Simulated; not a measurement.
# O8S2Ni2, PBE: a self-consistent calculation at fixed positions

Program: an electronic-structure code (development build), plane waves with its own PAW datasets. The cell matches entry 2310561 of the Crystallography Open Database, at 0.961 times its volume per atom.

## Input

Lengths are in Å, energies in eV and positions fractional. Keys for the starting density, mixing and convergence are left out.

```yaml
crystal:
  lattice:
    - [2.54324725, 3.86889329, 0.0]
    - [2.54324725, -3.86889329, 0.0]
    - [0.0, 0.0, -6.25377344]
  atoms:
    - { symbol: O, position: [0.25, 0.75, 0.95] }
    - { symbol: O, position: [0.75, 0.25, 0.45] }
    - { symbol: O, position: [0.75, 0.25, 0.05] }
    - { symbol: O, position: [0.25, 0.75, 0.55] }
    - { symbol: S, position: [0.36, 0.64, 0.75] }
    - { symbol: S, position: [0.64, 0.36, 0.25] }
    - { symbol: Ni, position: [0.0, 0.0, 0.0] }
    - { symbol: Ni, position: [0.0, 0.0, 0.5] }
    - { symbol: O, position: [0.73, 0.77, 0.75] }
    - { symbol: O, position: [0.27, 0.23, 0.25] }
    - { symbol: O, position: [0.77, 0.73, 0.25] }
    - { symbol: O, position: [0.23, 0.27, 0.75] }
kpoints:
  mp_grid: { grid: [4, 4, 3], shift: [0.0, 0.0, 0.0] }
magnetization:
  spin_polarized: true
scf:
  occupations: { method: fermi_dirac, width: 0.0452 }
hamiltonian:
  pseudopotentials: { kind: paw }
  xc: pbe
total_charge: -1
basis:
  ecutwfc: 420
```

## Result

- Free energy: -18005.7512 eV per cell, -1500.4793 eV per atom (its zero depends on the PAW datasets)
- Energy extrapolated to zero smearing: -18005.7384 eV per cell
- Valence electrons: 97
- k-points at the start of the run: 14
- Spin: collinear
- Total spin moment of the cell: about 3.0 μB

Electrons near each atom are the smooth valence density's integral over a sphere (radii in Å: O 0.95, S 1.32, Ni 1.38). The spheres may overlap, only waves up to 11 Å⁻¹ are summed, and the values aren't ionic charges. The spin moments are the program's own, from other spheres that don't overlap.

| Atom | Electrons | Spin moment, μB |
|---|---|---|
| O 1 | 5.93 | 0.03 |
| O 2 | 5.93 | 0.03 |
| O 3 | 5.93 | 0.03 |
| O 4 | 5.93 | 0.03 |
| S 5 | 9.06 | 0.00 |
| S 6 | 9.06 | 0.00 |
| Ni 7 | 18.12 | 1.24 |
| Ni 8 | 18.12 | 1.24 |
| O 9 | 5.89 | 0.06 |
| O 10 | 5.89 | 0.06 |
| O 11 | 5.89 | 0.06 |
| O 12 | 5.89 | 0.06 |

Long-wave Fourier components of the smooth valence density, as its integral over the cell times exp(-iG·r), in electrons:

| h k l | d, Å | Re | Im |
|---|---|---|---|
| 1 0 0 | 4.250 | 26.1 | 0.00 |
| 0 1 0 | 4.250 | 26.1 | 0.00 |
| 1 -1 0 | 3.869 | 27.9 | 0.00 |
| 0 1 1 | 3.515 | -10.4 | 0.00 |
| 0 1 -1 | 3.515 | 10.4 | 0.00 |
| 1 0 1 | 3.515 | 10.4 | 0.00 |
| 1 0 -1 | 3.515 | -10.4 | 0.00 |
| 1 -1 1 | 3.290 | -9.73 | 0.00 |
| 1 -1 -1 | 3.290 | 9.73 | 0.00 |
| 0 0 2 | 3.127 | 19.4 | 0.00 |
| 1 1 0 | 2.543 | 28.0 | 0.00 |
| 0 1 2 | 2.519 | 26.9 | 0.00 |
| 0 1 -2 | 2.519 | 26.9 | 0.00 |
| 1 0 2 | 2.519 | 26.9 | 0.00 |

This state isn't known to be the ground state.
